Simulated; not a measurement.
# Ba8F15N, r2SCAN: a self-consistent calculation at fixed positions

Program: an electronic-structure code (development build), plane waves with its own PAW datasets. The cell is a crystal's, with a point defect. It was generated, and needn't be a real material.

## Input

Lengths are in Å, energies in eV and positions fractional. Keys for the starting density, mixing and convergence are left out.

```yaml
crystal:
  lattice:
    - [0.0, 6.20510922, 6.20510922]
    - [6.20510922, 0.0, 6.20510922]
    - [6.20510922, 6.20510922, 0.0]
  atoms:
    - { symbol: Ba, position: [0.0, 0.0, 0.0] }
    - { symbol: Ba, position: [0.0, 0.0, 0.5] }
    - { symbol: Ba, position: [0.0, 0.5, 0.0] }
    - { symbol: Ba, position: [0.0, 0.5, 0.5] }
    - { symbol: Ba, position: [0.5, 0.0, 0.0] }
    - { symbol: Ba, position: [0.5, 0.0, 0.5] }
    - { symbol: Ba, position: [0.5, 0.5, 0.0] }
    - { symbol: Ba, position: [0.5, 0.5, 0.5] }
    - { symbol: F, position: [0.125, 0.125, 0.125] }
    - { symbol: F, position: [0.125, 0.125, 0.625] }
    - { symbol: F, position: [0.125, 0.625, 0.125] }
    - { symbol: F, position: [0.125, 0.625, 0.625] }
    - { symbol: F, position: [0.625, 0.125, 0.125] }
    - { symbol: F, position: [0.625, 0.125, 0.625] }
    - { symbol: F, position: [0.625, 0.625, 0.125] }
    - { symbol: F, position: [0.625, 0.625, 0.625] }
    - { symbol: F, position: [0.375, 0.375, 0.375] }
    - { symbol: F, position: [0.375, 0.375, 0.875] }
    - { symbol: F, position: [0.375, 0.875, 0.375] }
    - { symbol: F, position: [0.375, 0.875, 0.875] }
    - { symbol: F, position: [0.875, 0.375, 0.375] }
    - { symbol: F, position: [0.875, 0.375, 0.875] }
    - { symbol: F, position: [0.875, 0.875, 0.375] }
    - { symbol: "N", position: [0.875, 0.875, 0.875], spin: 1.0 }
kpoints:
  mp_grid: { grid: [3, 3, 3], shift: [0.0, 0.0, 0.0] }
magnetization:
  spin_polarized: true
scf:
  occupations: { method: gaussian, width: 0.0108 }
hamiltonian:
  pseudopotentials: { kind: paw }
  xc: r2scan
basis:
  ecutwfc: 500
total_charge: -1
```

## Result

- Free energy: -60287.9476 eV per cell, -2511.9978 eV per atom (its zero depends on the PAW datasets)
- Energy extrapolated to zero smearing: -60287.9476 eV per cell
- Valence electrons: 191
- k-points at the start of the run: 14 (the crystal's symmetry wasn't imposed)
- Spin: collinear
- Total spin moment of the cell: about 1.1 μB

Electrons near each atom are the smooth valence density's integral over a sphere (radii in Å: Ba 1.40, F 0.96, N 1.02). The spheres may overlap, only waves up to 11 Å⁻¹ are summed, and the values aren't ionic charges. The spin moments are the program's own, from other spheres that don't overlap.

| Atom | Electrons | Spin moment, μB |
|---|---|---|
| Ba 1 | 7.39 | 0.01 |
| Ba 2 | 7.39 | 0.01 |
| Ba 3 | 7.39 | 0.01 |
| Ba 4 | 7.36 | 0.00 |
| Ba 5 | 7.39 | 0.01 |
| Ba 6 | 7.36 | 0.00 |
| Ba 7 | 7.36 | 0.00 |
| Ba 8 | 7.36 | 0.00 |
| F 9 | 6.74 | 0.01 |
| F 10 | 6.74 | 0.00 |
| F 11 | 6.74 | 0.00 |
| F 12 | 6.74 | 0.01 |
| F 13 | 6.74 | 0.01 |
| F 14 | 6.74 | 0.00 |
| F 15 | 6.74 | 0.00 |
| F 16 | 6.74 | 0.00 |
| F 17 | 6.74 | 0.00 |
| F 18 | 6.74 | 0.00 |
| F 19 | 6.74 | 0.00 |
| F 20 | 6.74 | 0.00 |
| F 21 | 6.74 | 0.00 |
| F 22 | 6.74 | 0.00 |
| F 23 | 6.74 | 0.00 |
| N 24 | 4.59 | 0.82 |

Long-wave Fourier components of the smooth valence density, as its integral over the cell times exp(-iG·r), in electrons:

| h k l | d, Å | Re | Im |
|---|---|---|---|
| 0 0 1 | 7.165 | -1.17 | -1.28 |
| 0 1 0 | 7.165 | -1.17 | -1.28 |
| 1 0 0 | 7.165 | -1.17 | -1.28 |
| 1 1 1 | 7.165 | 1.17 | -1.28 |
| 0 1 1 | 6.205 | 0.00 | -1.76 |
| 1 0 1 | 6.205 | 0.00 | -1.85 |
| 1 1 0 | 6.205 | 0.00 | -1.85 |
| 0 1 -1 | 4.388 | -1.97 | 0.00 |
| 1 0 -1 | 4.388 | -1.84 | 0.00 |
| 1 1 2 | 4.388 | 1.84 | 0.00 |
| 1 2 1 | 4.388 | 1.84 | 0.00 |
| 1 -1 0 | 4.388 | -1.84 | 0.00 |
| 2 1 1 | 4.388 | 1.97 | 0.00 |
| 0 2 1 | 3.742 | 1.31 | -1.37 |

This state isn't known to be the ground state.
